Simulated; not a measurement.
# Co6Tb2Re4, PBE: a self-consistent calculation at fixed positions

Program: an electronic-structure code (development build), plane waves with its own PAW datasets. The cell is a known structure type with other elements put in, at an estimated volume. It was generated, and needn't be a real material.

## Input

Lengths are in Å, energies in eV and positions fractional. Keys for the starting density, mixing and convergence are left out.

```yaml
crystal:
  lattice:
    - [0.0, 14.80966548, 0.0]
    - [-4.27518329, 7.40483274, 3.94191996]
    - [4.27518329, 7.40483274, 3.94191996]
  atoms:
    - { symbol: Co, position: [0.25, 0.25, 0.25], spin: 3.0 }
    - { symbol: Co, position: [0.75, 0.75, 0.75], spin: -3.0 }
    - { symbol: Co, position: [0.0, 0.0, 0.5], spin: 3.0 }
    - { symbol: Co, position: [0.5, 0.5, 0.0], spin: -3.0 }
    - { symbol: Co, position: [0.0, 0.5, 0.0], spin: 3.0 }
    - { symbol: Co, position: [0.5, 0.0, 0.5], spin: -3.0 }
    - { symbol: Tb, position: [0.0, 0.0, 0.0], spin: 6.0 }
    - { symbol: Tb, position: [0.5, 0.5, 0.5], spin: -6.0 }
    - { symbol: Re, position: [0.33335, 5.0e-05, 0.99995], spin: 2.0 }
    - { symbol: Re, position: [0.83335, 0.50005, 0.49995], spin: -2.0 }
    - { symbol: Re, position: [0.16665, 0.50005, 0.49995], spin: 2.0 }
    - { symbol: Re, position: [0.66665, 5.0e-05, 0.99995], spin: -2.0 }
kpoints:
  mp_grid: { grid: [3, 3, 3], shift: [0.0, 0.0, 0.0] }
magnetization:
  spin_polarized: true
scf:
  occupations: { method: fermi_dirac }
hamiltonian:
  pseudopotentials: { kind: paw }
  xc: pbe
basis:
  ecutwfc: 420
```

## Result

- Free energy: -94076.8246 eV per cell, -7839.7354 eV per atom (its zero depends on the PAW datasets)
- Energy extrapolated to zero smearing: -94076.2839 eV per cell
- Valence electrons: 200
- k-points at the start of the run: 14
- Spin: collinear
- Total spin moment of the cell: about 0.0 μB

Electrons near each atom are the smooth valence density's integral over a sphere (radii in Å: Co 1.39, Tb 1.40, Re 1.40). The spheres may overlap, only waves up to 11 Å⁻¹ are summed, and the values aren't ionic charges. The spin moments are the program's own, from other spheres that don't overlap.

| Atom | Electrons | Spin moment, μB |
|---|---|---|
| Co 1 | 15.75 | 2.15 |
| Co 2 | 15.75 | -2.15 |
| Co 3 | 15.74 | 2.18 |
| Co 4 | 15.74 | -2.18 |
| Co 5 | 15.74 | 2.18 |
| Co 6 | 15.74 | -2.18 |
| Tb 7 | 16.56 | 5.46 |
| Tb 8 | 16.56 | -5.46 |
| Re 9 | 12.93 | 2.92 |
| Re 10 | 12.93 | -2.92 |
| Re 11 | 12.93 | 2.94 |
| Re 12 | 12.93 | -2.94 |

Long-wave Fourier components of the smooth valence density, as its integral over the cell times exp(-iG·r), in electrons:

| h k l | d, Å | Re | Im |
|---|---|---|---|
| 1 1 0 | 7.405 | -25.1 | 0.01 |
| 1 0 1 | 7.405 | -25.1 | -0.01 |
| 2 1 1 | 7.405 | -25.2 | 0.01 |
| 0 1 -1 | 4.275 | 43.0 | -0.03 |
| 3 1 2 | 4.275 | 43.1 | 0.01 |
| 3 2 1 | 4.275 | 43.1 | -0.02 |
| 0 1 1 | 3.942 | -16.0 | -0.14 |
| 2 2 0 | 3.702 | 89.1 | 0.01 |
| 2 0 2 | 3.702 | 89.1 | -0.02 |
| 4 2 2 | 3.702 | 89.1 | 0.01 |
| 1 0 -1 | 3.480 | 33.3 | 0.01 |
| 1 1 2 | 3.480 | 33.3 | -0.01 |
| 1 2 1 | 3.480 | 33.3 | 0.00 |
| 1 -1 0 | 3.480 | 33.3 | 0.00 |

This state isn't known to be the ground state. An open f shell has many self-consistent states, and a run often ends in a higher one.
